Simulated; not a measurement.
# La4N4, PBE: a self-consistent calculation at fixed positions

Program: an electronic-structure code (development build), plane waves with its own PAW datasets. The cell is strained, with displaced atoms. It was generated, and needn't be a real material.

## Input

Lengths are in Å, energies in eV and positions fractional. Keys for the starting density, mixing and convergence are left out.

```yaml
crystal:
  lattice:
    - [-2.574124, -0.022935, 2.597771]
    - [2.551544, -5.168849, 2.62106]
    - [2.585123, 5.156559, 2.562901]
  atoms:
    - { symbol: La, position: [0.004248, 0.988284, 0.983031] }
    - { symbol: La, position: [0.015165, 0.48545, 0.484081] }
    - { symbol: La, position: [0.471488, 0.991807, 0.492756] }
    - { symbol: La, position: [0.552751, 0.500225, 0.989634] }
    - { symbol: "N", position: [0.967381, 0.250774, 0.744168] }
    - { symbol: "N", position: [0.002818, 0.740951, 0.221316] }
    - { symbol: "N", position: [0.524535, 0.223547, 0.250354] }
    - { symbol: "N", position: [0.529006, 0.737309, 0.779885] }
kpoints:
  mp_grid: { grid: [5, 3, 3], shift: [0.0, 0.5, 0.5] }
magnetization:
  spin_polarized: false
scf:
  occupations: { method: fermi_dirac }
  lower_state_search: "off"
hamiltonian:
  pseudopotentials: { kind: paw }
  xc: pbe
basis:
  ecutwfc: 420
```

## Result

- Free energy: -26545.7884 eV per cell, -3318.2236 eV per atom (its zero depends on the PAW datasets)
- Energy extrapolated to zero smearing: -26545.7728 eV per cell
- Valence electrons: 64
- k-points at the start of the run: 23
- Spin: not polarised

Electrons near each atom are the smooth valence density's integral over a sphere (radii in Å: La 1.40, N 1.02). The spheres may overlap, only waves up to 11 Å⁻¹ are summed, and the values aren't ionic charges.

| Atom | Electrons |
|---|---|
| La 1 | 8.40 |
| La 2 | 8.32 |
| La 3 | 8.34 |
| La 4 | 8.49 |
| N 5 | 4.81 |
| N 6 | 4.80 |
| N 7 | 4.78 |
| N 8 | 4.83 |

Long-wave Fourier components of the smooth valence density, as its integral over the cell times exp(-iG·r), in electrons:

| h k l | d, Å | Re | Im |
|---|---|---|---|
| 0 1 0 | 5.968 | 0.11 | 0.33 |
| 0 0 1 | 5.950 | 1.62 | 0.20 |
| 0 1 -1 | 5.162 | -0.24 | 2.99 |
| 1 0 0 | 3.657 | 0.37 | 2.32 |
| 0 1 1 | 3.649 | -0.20 | 2.02 |
| 1 1 0 | 3.139 | 0.10 | -2.13 |
| 0 2 -1 | 3.117 | -0.05 | -0.73 |
| 1 0 1 | 3.116 | -1.05 | 2.58 |
| 1 0 -1 | 3.115 | 1.11 | 2.55 |
| 0 1 -2 | 3.109 | 0.19 | 0.70 |
| 1 -1 0 | 3.098 | -1.33 | -1.59 |
| 1 1 -1 | 3.002 | 1.83 | -1.95 |
| 0 2 0 | 2.984 | 2.19 | -0.35 |
| 0 0 2 | 2.975 | 2.26 | 2.37 |

This state isn't known to be the ground state.
